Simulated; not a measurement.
# Sn2Ir2, a composed functional: a self-consistent calculation at fixed positions

Program: an electronic-structure code (development build), plane waves with its own PAW datasets. The cell is a known structure type with other elements put in, at an estimated volume. It was generated, and needn't be a real material.

## Input

Lengths are in Å, energies in eV and positions fractional. Keys for the starting density, mixing and convergence are left out.

```yaml
crystal:
  lattice:
    - [3.85855026, 0.0, 0.0]
    - [-1.92927563, 3.34160322, 0.0]
    - [0.0, 0.0, 5.37858573]
  atoms:
    - { symbol: Sn, position: [0.3333, 0.6667, 0.25] }
    - { symbol: Sn, position: [0.6666, 0.3333, 0.75] }
    - { symbol: Ir, position: [0.0, 0.0, 0.0] }
    - { symbol: Ir, position: [0.0, 0.0, 0.5] }
kpoints:
  mp_grid: { grid: [5, 5, 4], shift: [0.0, 0.0, 0.5] }
magnetization:
  spin_polarized: false
scf:
  occupations: { method: fermi_dirac, width: 0.0317 }
  lower_state_search: "off"
hamiltonian:
  pseudopotentials: { kind: paw }
  xc: { exchange: b88, correlation: vwn5 }
basis:
  ecutwfc: 420
```

## Result

- Free energy: -36333.4309 eV per cell, -9083.3577 eV per atom (its zero depends on the PAW datasets)
- Energy extrapolated to zero smearing: -36333.4284 eV per cell
- Valence electrons: 62
- k-points at the start of the run: 18
- Spin: not polarised

Electrons near each atom are the smooth valence density's integral over a sphere (radii in Å: Sn 1.40, Ir 1.40). The spheres may overlap, only waves up to 11 Å⁻¹ are summed, and the values aren't ionic charges.

| Atom | Electrons |
|---|---|
| Sn 1 | 12.72 |
| Sn 2 | 12.72 |
| Ir 3 | 16.47 |
| Ir 4 | 16.47 |

Long-wave Fourier components of the smooth valence density, as its integral over the cell times exp(-iG·r), in electrons:

| h k l | d, Å | Re | Im |
|---|---|---|---|
| 0 1 0 | 3.342 | 13.2 | 0.00 |
| 1 0 0 | 3.342 | 13.2 | 0.00 |
| 1 -1 0 | 3.342 | 13.2 | 0.00 |
| 0 1 1 | 2.838 | 13.5 | 0.00 |
| 0 1 -1 | 2.838 | -13.5 | 0.00 |
| 1 0 1 | 2.838 | -13.5 | 0.00 |
| 1 0 -1 | 2.838 | 13.5 | 0.00 |
| 1 -1 1 | 2.838 | 13.5 | 0.00 |
| 1 -1 -1 | 2.838 | -13.5 | 0.00 |
| 0 0 2 | 2.689 | 3.09 | 0.00 |
| 0 1 2 | 2.095 | 18.0 | 0.00 |
| 0 1 -2 | 2.095 | 18.0 | 0.00 |
| 1 0 2 | 2.095 | 18.0 | 0.00 |
| 1 0 -2 | 2.095 | 18.0 | 0.00 |

This state isn't known to be the ground state.
